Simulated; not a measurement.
# Ni3CoO2Cl4, PBEsol: a self-consistent calculation at fixed positions

Program: an electronic-structure code (development build), plane waves with its own PAW datasets. The cell is a crystal's, with a point defect. It was generated, and needn't be a real material.

## Input

Lengths are in Å, energies in eV and positions fractional. Keys for the starting density, mixing and convergence are left out.

```yaml
crystal:
  lattice:
    - [0.003362, 4.780176, 3.777048]
    - [0.043818, -4.534348, 3.460687]
    - [4.530507, -0.143344, -3.588206]
  atoms:
    - { symbol: Ni, position: [0.990811, 0.982393, 0.990575] }
    - { symbol: Ni, position: [0.502949, 0.005634, 0.502194] }
    - { symbol: Co, position: [0.512132, 0.014684, 0.009976] }
    - { symbol: Ni, position: [0.511108, 0.510636, 0.509563] }
    - { symbol: O, position: [0.367999, 0.119191, 0.249538] }
    - { symbol: O, position: [0.622971, 0.872986, 0.743872] }
    - { symbol: Cl, position: [0.08346, 0.836672, 0.658625] }
    - { symbol: Cl, position: [0.674929, 0.428583, 0.860323] }
    - { symbol: Cl, position: [0.916821, 0.167739, 0.3419] }
    - { symbol: Cl, position: [0.321015, 0.56699, 0.14611] }
kpoints:
  mp_grid: { grid: [4, 4, 4], shift: [0.0, 0.5, 0.0] }
magnetization:
  spin_polarized: false
scf:
  occupations: { method: cold, width: 0.0191 }
  lower_state_search: "off"
hamiltonian:
  pseudopotentials: { kind: paw }
  xc: pbesol
basis:
  ecutwfc: 420
```

## Result

- Free energy: -27872.9743 eV per cell, -2787.2974 eV per atom (its zero depends on the PAW datasets)
- Energy extrapolated to zero smearing: -27872.9742 eV per cell
- Valence electrons: 111
- k-points at the start of the run: 32
- Spin: not polarised

Electrons near each atom are the smooth valence density's integral over a sphere (radii in Å: Ni 1.38, Co 1.39, O 0.95, Cl 1.28). The spheres may overlap, only waves up to 11 Å⁻¹ are summed, and the values aren't ionic charges.

| Atom | Electrons |
|---|---|
| Ni 1 | 18.13 |
| Ni 2 | 18.54 |
| Co 3 | 17.13 |
| Ni 4 | 18.48 |
| O 5 | 5.73 |
| O 6 | 5.78 |
| Cl 7 | 6.29 |
| Cl 8 | 6.32 |
| Cl 9 | 6.31 |
| Cl 10 | 6.30 |

Long-wave Fourier components of the smooth valence density, as its integral over the cell times exp(-iG·r), in electrons:

| h k l | d, Å | Re | Im |
|---|---|---|---|
| 1 0 0 | 4.965 | -33.7 | 3.17 |
| 1 0 -1 | 4.942 | 35.6 | 0.14 |
| 0 1 0 | 4.758 | 33.7 | 0.86 |
| 0 1 -1 | 4.691 | 33.0 | 0.25 |
| 1 -1 0 | 4.649 | 1.37 | -1.37 |
| 0 0 1 | 4.554 | -0.42 | 1.03 |
| 1 1 -1 | 3.612 | 0.90 | 3.56 |
| 1 -1 -1 | 3.269 | -2.38 | -3.34 |
| 1 -1 1 | 3.238 | 4.46 | 1.36 |
| 2 0 -1 | 2.951 | -23.0 | 0.39 |
| 1 1 0 | 2.849 | 3.06 | 2.80 |
| 1 1 -2 | 2.811 | -0.70 | 1.13 |
| 2 -1 -1 | 2.784 | 22.1 | -0.95 |
| 2 -1 0 | 2.779 | 21.4 | 0.08 |

This state isn't known to be the ground state.
